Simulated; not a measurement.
# N8Ge6, PBE: a self-consistent calculation at fixed positions

Program: an electronic-structure code (development build), plane waves with its own PAW datasets. The cell is strained, with displaced atoms. It was generated, and needn't be a real material.

## Input

Lengths are in Å, energies in eV and positions fractional. Keys for the starting density, mixing and convergence are left out.

```yaml
crystal:
  lattice:
    - [-3.434803, 3.43693, 3.39814]
    - [3.421553, -3.455774, 3.403734]
    - [3.42173, 3.442702, -3.416983]
  atoms:
    - { symbol: "N", position: [0.554453, 0.550621, 0.553263] }
    - { symbol: "N", position: [0.441945, 0.504254, 0.997136] }
    - { symbol: "N", position: [0.502284, 0.001342, 0.949793] }
    - { symbol: "N", position: [0.005609, 0.447876, 0.503288] }
    - { symbol: "N", position: [0.943857, 0.499842, 0.003596] }
    - { symbol: "N", position: [0.049968, 0.051777, 0.051163] }
    - { symbol: "N", position: [0.009236, 0.952132, 0.505975] }
    - { symbol: "N", position: [0.499931, 0.995957, 0.441465] }
    - { symbol: Ge, position: [0.246455, 0.120246, 0.875036] }
    - { symbol: Ge, position: [0.884326, 0.252318, 0.128331] }
    - { symbol: Ge, position: [0.75046, 0.368003, 0.616094] }
    - { symbol: Ge, position: [0.633471, 0.758632, 0.381291] }
    - { symbol: Ge, position: [0.130137, 0.875951, 0.254258] }
    - { symbol: Ge, position: [0.381808, 0.628876, 0.753475] }
kpoints:
  mp_grid: { grid: [4, 4, 4], shift: [0.0, 0.5, 0.0] }
magnetization:
  spin_polarized: false
scf:
  occupations: { method: fermi_dirac }
  lower_state_search: "off"
hamiltonian:
  pseudopotentials: { kind: paw }
  xc: pbe
basis:
  ecutwfc: 420
```

## Result

- Free energy: -28840.9370 eV per cell, -2060.0669 eV per atom (its zero depends on the PAW datasets)
- Energy extrapolated to zero smearing: -28840.9370 eV per cell
- Valence electrons: 124
- k-points at the start of the run: 32
- Spin: not polarised

Electrons near each atom are the smooth valence density's integral over a sphere (radii in Å: N 1.02, Ge 1.40). The spheres may overlap, only waves up to 11 Å⁻¹ are summed, and the values aren't ionic charges.

| Atom | Electrons |
|---|---|
| N 1 | 5.09 |
| N 2 | 5.09 |
| N 3 | 5.10 |
| N 4 | 5.14 |
| N 5 | 5.10 |
| N 6 | 5.14 |
| N 7 | 5.15 |
| N 8 | 5.18 |
| Ge 9 | 14.20 |
| Ge 10 | 14.27 |
| Ge 11 | 14.16 |
| Ge 12 | 14.16 |
| Ge 13 | 14.21 |
| Ge 14 | 14.30 |

Long-wave Fourier components of the smooth valence density, as its integral over the cell times exp(-iG·r), in electrons:

| h k l | d, Å | Re | Im |
|---|---|---|---|
| 1 -1 0 | 4.861 | -0.23 | 0.96 |
| 0 1 -1 | 4.850 | 0.28 | 0.25 |
| 0 0 1 | 4.842 | -0.85 | -0.23 |
| 1 0 -1 | 4.834 | 0.06 | -0.41 |
| 1 0 0 | 4.824 | 0.62 | -0.26 |
| 0 1 0 | 4.815 | 1.30 | 0.08 |
| 1 -1 1 | 3.440 | 0.22 | 1.59 |
| 1 -1 -1 | 3.422 | 0.82 | -0.45 |
| 1 1 -1 | 3.401 | -0.31 | -1.65 |
| 1 -2 1 | 2.808 | -15.5 | 30.4 |
| 0 1 -2 | 2.804 | 16.9 | -30.5 |
| 2 -1 0 | 2.801 | -17.3 | -29.4 |
| 2 -1 -1 | 2.798 | -17.3 | -28.9 |
| 1 0 -2 | 2.796 | -16.8 | 31.4 |

This state isn't known to be the ground state.
